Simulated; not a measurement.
# Cs2TeBr6, PBE: a self-consistent calculation at fixed positions

Program: an electronic-structure code (development build), plane waves with its own PAW datasets. The cell is a known structure type with other elements put in, at an estimated volume. It was generated, and needn't be a real material.

## Input

Lengths are in Å, energies in eV and positions fractional. Keys for the starting density, mixing and convergence are left out.

```yaml
crystal:
  lattice:
    - [0.0, 5.324412, 5.324412]
    - [5.324412, 0.0, 5.324412]
    - [5.324412, 5.324412, 0.0]
  atoms:
    - { symbol: Cs, position: [0.25, 0.25, 0.25] }
    - { symbol: Cs, position: [0.75, 0.75, 0.75] }
    - { symbol: Te, position: [0.0, 0.0, 0.0] }
    - { symbol: Br, position: [0.76, 0.24, 0.24] }
    - { symbol: Br, position: [0.24, 0.76, 0.24] }
    - { symbol: Br, position: [0.24, 0.76, 0.76] }
    - { symbol: Br, position: [0.76, 0.24, 0.76] }
    - { symbol: Br, position: [0.24, 0.24, 0.76] }
    - { symbol: Br, position: [0.76, 0.76, 0.24] }
kpoints:
  mp_grid: { grid: [3, 3, 3], shift: [0.0, 0.0, 0.0] }
magnetization:
  spin_polarized: false
scf:
  occupations: { method: fermi_dirac }
  lower_state_search: "off"
hamiltonian:
  pseudopotentials: { kind: paw }
  xc: pbe
basis:
  ecutwfc: 420
```

## Result

- Free energy: -35029.3578 eV per cell, -3892.1509 eV per atom (its zero depends on the PAW datasets)
- Energy extrapolated to zero smearing: -35029.3578 eV per cell
- Valence electrons: 76
- k-points at the start of the run: 4
- Spin: not polarised

Electrons near each atom are the smooth valence density's integral over a sphere (radii in Å: Cs 1.40, Te 1.40, Br 1.40). The spheres may overlap, only waves up to 11 Å⁻¹ are summed, and the values aren't ionic charges.

| Atom | Electrons |
|---|---|
| Cs 1 | 6.69 |
| Cs 2 | 6.69 |
| Te 3 | 14.14 |
| Br 4 | 6.14 |
| Br 5 | 6.14 |
| Br 6 | 6.14 |
| Br 7 | 6.14 |
| Br 8 | 6.14 |
| Br 9 | 6.14 |

Long-wave Fourier components of the smooth valence density, as its integral over the cell times exp(-iG·r), in electrons:

| h k l | d, Å | Re | Im |
|---|---|---|---|
| 0 0 1 | 6.148 | 15.7 | 0.00 |
| 0 1 0 | 6.148 | 15.7 | 0.00 |
| 1 0 0 | 6.148 | 15.7 | 0.00 |
| 1 1 1 | 6.148 | 15.7 | 0.00 |
| 0 1 1 | 5.324 | 11.5 | 0.00 |
| 1 0 1 | 5.324 | 11.5 | 0.00 |
| 1 1 0 | 5.324 | 11.5 | 0.00 |
| 0 1 -1 | 3.765 | 11.6 | 0.00 |
| 1 0 -1 | 3.765 | 11.6 | 0.00 |
| 1 1 2 | 3.765 | 11.6 | 0.00 |
| 1 -1 0 | 3.765 | 11.6 | 0.00 |
| 1 2 1 | 3.765 | 11.6 | 0.00 |
| 2 1 1 | 3.765 | 11.6 | 0.00 |
| 0 1 2 | 3.211 | 9.33 | 0.00 |

This state isn't known to be the ground state.
